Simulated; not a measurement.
# CH4, r2SCAN: a self-consistent calculation at fixed positions

Program: an electronic-structure code (development build), plane waves with its own PAW datasets. The system is an isolated atom, molecule or cluster in a periodic box.

## Input

Lengths are in Å, energies in eV and positions fractional. Keys for the starting density, mixing and convergence are left out.

```yaml
crystal:
  lattice:
    - [10.717897, 0.0, 0.0]
    - [0.0, 10.754771, 0.0]
    - [0.0, 0.0, 10.656592]
  atoms:
    - { symbol: C, position: [0.480453958, 0.525530228, 0.50258676] }
    - { symbol: H, position: [0.422560362, 0.541255838, 0.575008743] }
    - { symbol: H, position: [0.4758759, 0.421111562, 0.470508433] }
    - { symbol: H, position: [0.470181634, 0.578888438, 0.424991257] }
    - { symbol: H, position: [0.577439638, 0.532332101, 0.540460205] }
kpoints:
  mp_grid: { grid: [1, 1, 1], shift: [0.0, 0.0, 0.0] }
magnetization:
  spin_polarized: false
scf:
  occupations: { method: fixed }
  lower_state_search: "off"
hamiltonian:
  pseudopotentials: { kind: paw }
  xc: r2scan
basis:
  ecutwfc: 500
```

## Result

- Free energy: -316.2932 eV per cell, -63.2586 eV per atom (its zero depends on the PAW datasets)
- Valence electrons: 8
- k-points at the start of the run: 1
- Spin: not polarised

Electrons near each atom are the smooth valence density's integral over a sphere (radii in Å: C 1.06, H 0.66). The spheres may overlap, only waves up to 11 Å⁻¹ are summed, and the values aren't ionic charges.

| Atom | Electrons |
|---|---|
| C 1 | 4.67 |
| H 2 | 0.99 |
| H 3 | 0.78 |
| H 4 | 0.98 |
| H 5 | 0.84 |

Long-wave Fourier components of the smooth valence density, as its integral over the cell times exp(-iG·r), in electrons:

| h k l | d, Å | Re | Im |
|---|---|---|---|
| 0 1 0 | 10.755 | -7.38 | 1.05 |
| 1 0 0 | 10.718 | -7.43 | -0.80 |
| 0 0 1 | 10.657 | -7.46 | 0.12 |
| 1 1 0 | 7.592 | 6.95 | -0.24 |
| 1 -1 0 | 7.592 | 6.74 | 1.68 |
| 0 1 1 | 7.570 | 6.84 | -1.11 |
| 0 1 -1 | 7.570 | 6.93 | -0.78 |
| 1 0 1 | 7.557 | 6.92 | 0.66 |
| 1 0 -1 | 7.557 | 6.94 | 0.78 |
| 1 1 1 | 6.183 | -6.45 | 0.32 |
| 1 1 -1 | 6.183 | -6.52 | 0.11 |
| 1 -1 1 | 6.183 | -6.34 | -1.42 |
| 1 -1 -1 | 6.183 | -6.29 | -1.62 |
| 0 2 0 | 5.377 | 5.77 | -1.83 |

This state isn't known to be the ground state.
